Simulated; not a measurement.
# CoCl, HSE06: a self-consistent calculation at fixed positions

Program: an electronic-structure code (development build), plane waves with its own PAW datasets. The cell is a known structure type with other elements put in, at an estimated volume. It was generated, and needn't be a real material.

## Input

Lengths are in Å, energies in eV and positions fractional. Keys for the starting density, mixing and convergence are left out.

```yaml
crystal:
  lattice:
    - [0.0, 2.720491, 2.720491]
    - [2.720491, 0.0, 2.720491]
    - [2.720491, 2.720491, 0.0]
  atoms:
    - { symbol: Co, position: [0.0, 0.0, 0.0] }
    - { symbol: Cl, position: [0.5, 0.5, 0.5] }
kpoints:
  mp_grid: { grid: [4, 4, 4], shift: [0, 0, 0] }
magnetization:
  spin_polarized: false
scf:
  occupations: { method: cold, width: 0.0193 }
hamiltonian:
  pseudopotentials: { kind: paw }
  xc: hse06
basis:
  ecutwfc: 420
```

## Result

The hybrid ran on the mesh above. Its free energy and density were then corrected to a 6×6×6 mesh, by adding the change that a PBE run showed between the two meshes.

- Free energy: -6202.0601 eV per cell, -3101.0300 eV per atom (its zero depends on the PAW datasets)
- Valence electrons: 24
- k-points at the start of the run: 8
- Spin: not polarised

Electrons near each atom are the smooth valence density's integral over a sphere (radii in Å: Co 1.39, Cl 1.28). The spheres may overlap, only waves up to 11 Å⁻¹ are summed, and the values aren't ionic charges.

| Atom | Electrons |
|---|---|
| Co 1 | 15.93 |
| Cl 2 | 6.16 |

Long-wave Fourier components of the smooth valence density, as its integral over the cell times exp(-iG·r), in electrons:

| h k l | d, Å | Re | Im |
|---|---|---|---|
| 0 0 1 | 3.141 | 9.21 | 0.00 |
| 0 1 0 | 3.141 | 9.21 | 0.00 |
| 1 0 0 | 3.141 | 9.21 | 0.00 |
| 1 1 1 | 3.141 | 9.21 | 0.00 |
| 0 1 1 | 2.720 | 15.0 | 0.00 |
| 1 0 1 | 2.720 | 15.0 | 0.00 |
| 1 1 0 | 2.720 | 15.0 | 0.00 |
| 0 1 -1 | 1.924 | 10.6 | 0.00 |
| 1 0 -1 | 1.924 | 10.6 | 0.00 |
| 1 1 2 | 1.924 | 10.6 | 0.00 |
| 1 2 1 | 1.924 | 10.6 | 0.00 |
| 1 -1 0 | 1.924 | 10.6 | 0.00 |
| 2 1 1 | 1.924 | 10.6 | 0.00 |
| 1 1 -1 | 1.641 | 7.54 | 0.00 |

This state isn't known to be the ground state.
